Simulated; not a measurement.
# Cs2H2, PBE: a self-consistent calculation at fixed positions

Program: an electronic-structure code (development build), plane waves with its own PAW datasets. The cell is strained, with displaced atoms. It was generated, and needn't be a real material.

## Input

Lengths are in Å, energies in eV and positions fractional. Keys for the starting density, mixing and convergence are left out.

```yaml
crystal:
  lattice:
    - [-3.204983, 9.1e-05, 3.289146]
    - [3.022411, 0.016829, 3.106575]
    - [0.016738, 5.941951, 0.016921]
  atoms:
    - { symbol: Cs, position: [0.04988, 0.987079, 0.987476] }
    - { symbol: Cs, position: [0.527193, 0.505078, 0.560923] }
    - { symbol: H, position: [0.065088, 0.092885, 0.508573] }
    - { symbol: H, position: [0.50775, 0.494542, 0.980876] }
kpoints:
  mp_grid: { grid: [4, 4, 3], shift: [0.0, 0.0, 0.5] }
magnetization:
  spin_polarized: false
scf:
  occupations: { method: gaussian, width: 0.0217 }
  lower_state_search: "off"
hamiltonian:
  pseudopotentials: { kind: paw }
  xc: pbe
basis:
  ecutwfc: 420
```

## Result

- Free energy: -11373.5190 eV per cell, -2843.3797 eV per atom (its zero depends on the PAW datasets)
- Energy extrapolated to zero smearing: -11373.5190 eV per cell
- Valence electrons: 20
- k-points at the start of the run: 26
- Spin: not polarised

Electrons near each atom are the smooth valence density's integral over a sphere (radii in Å: Cs 1.40, H 0.66). The spheres may overlap, only waves up to 11 Å⁻¹ are summed, and the values aren't ionic charges.

| Atom | Electrons |
|---|---|
| Cs 1 | 6.70 |
| Cs 2 | 6.71 |
| H 3 | 0.61 |
| H 4 | 0.62 |

Long-wave Fourier components of the smooth valence density, as its integral over the cell times exp(-iG·r), in electrons:

| h k l | d, Å | Re | Im |
|---|---|---|---|
| 0 0 1 | 5.942 | 0.43 | 3.10 |
| 1 0 0 | 4.591 | -0.28 | -1.12 |
| 0 1 0 | 4.333 | -0.21 | -0.05 |
| 1 0 -1 | 3.633 | 5.94 | -0.23 |
| 1 0 1 | 3.633 | 5.65 | -2.73 |
| 0 1 1 | 3.514 | 5.75 | -0.52 |
| 0 1 -1 | 3.488 | 5.78 | 1.88 |
| 1 1 0 | 3.194 | 8.10 | -2.26 |
| 1 -1 0 | 3.110 | 7.99 | -1.62 |
| 0 0 2 | 2.971 | 6.77 | -1.49 |
| 1 1 1 | 2.820 | 0.80 | 1.82 |
| 1 1 -1 | 2.806 | 0.23 | -0.69 |
| 1 -1 -1 | 2.762 | -0.18 | -2.06 |
| 1 -1 1 | 2.749 | 0.21 | 0.39 |

This state isn't known to be the ground state.
